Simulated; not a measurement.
# CdHgO2, r2SCAN: a self-consistent calculation at fixed positions

Program: an electronic-structure code (development build), plane waves with its own PAW datasets. The cell matches entry 2002689 of the Crystallography Open Database, at 0.993 times its volume per atom.

## Input

Lengths are in Å, energies in eV and positions fractional. Keys for the starting density, mixing and convergence are left out.

```yaml
crystal:
  lattice:
    - [2.959299, 1.72181, 0.0]
    - [2.959299, -1.72181, 0.0]
    - [0.128896, 0.0, -5.86032]
  atoms:
    - { symbol: Cd, position: [0.0, 0.0, 0.0] }
    - { symbol: Hg, position: [0.5, 0.5, 0.5] }
    - { symbol: O, position: [0.3343, 0.3343, 0.2067] }
    - { symbol: O, position: [0.6657, 0.6657, 0.7933] }
kpoints:
  mp_grid: { grid: [6, 6, 3], shift: [0.5, 0.5, 0.5] }
magnetization:
  spin_polarized: false
scf:
  occupations: { method: fermi_dirac }
  lower_state_search: "off"
hamiltonian:
  pseudopotentials: { kind: paw }
  xc: r2scan
basis:
  ecutwfc: 500
```

## Result

- Free energy: -23231.3512 eV per cell, -5807.8378 eV per atom (its zero depends on the PAW datasets)
- Energy extrapolated to zero smearing: -23231.3512 eV per cell
- Valence electrons: 52
- k-points at the start of the run: 33
- Spin: not polarised

Electrons near each atom are the smooth valence density's integral over a sphere (radii in Å: Cd 1.40, Hg 1.40, O 0.95). The spheres may overlap, only waves up to 11 Å⁻¹ are summed, and the values aren't ionic charges.

| Atom | Electrons |
|---|---|
| Cd 1 | 18.68 |
| Hg 2 | 18.77 |
| O 3 | 5.65 |
| O 4 | 5.65 |

Long-wave Fourier components of the smooth valence density, as its integral over the cell times exp(-iG·r), in electrons:

| h k l | d, Å | Re | Im |
|---|---|---|---|
| 0 0 1 | 5.860 | 3.38 | 0.00 |
| 0 1 0 | 2.976 | -3.48 | 0.00 |
| 1 0 0 | 2.976 | -3.48 | 0.00 |
| 1 1 0 | 2.959 | 21.3 | 0.00 |
| 0 0 2 | 2.930 | 17.9 | 0.00 |
| 0 1 1 | 2.666 | 15.6 | 0.00 |
| 1 0 1 | 2.666 | 15.6 | 0.00 |
| 1 1 1 | 2.665 | 7.00 | 0.00 |
| 0 1 -1 | 2.642 | 29.1 | 0.00 |
| 1 0 -1 | 2.642 | 29.1 | 0.00 |
| 1 1 -1 | 2.618 | -6.57 | 0.00 |
| 1 1 2 | 2.105 | 24.3 | 0.00 |
| 0 1 2 | 2.100 | 1.29 | 0.00 |
| 1 0 2 | 2.100 | 1.29 | 0.00 |

This state isn't known to be the ground state.
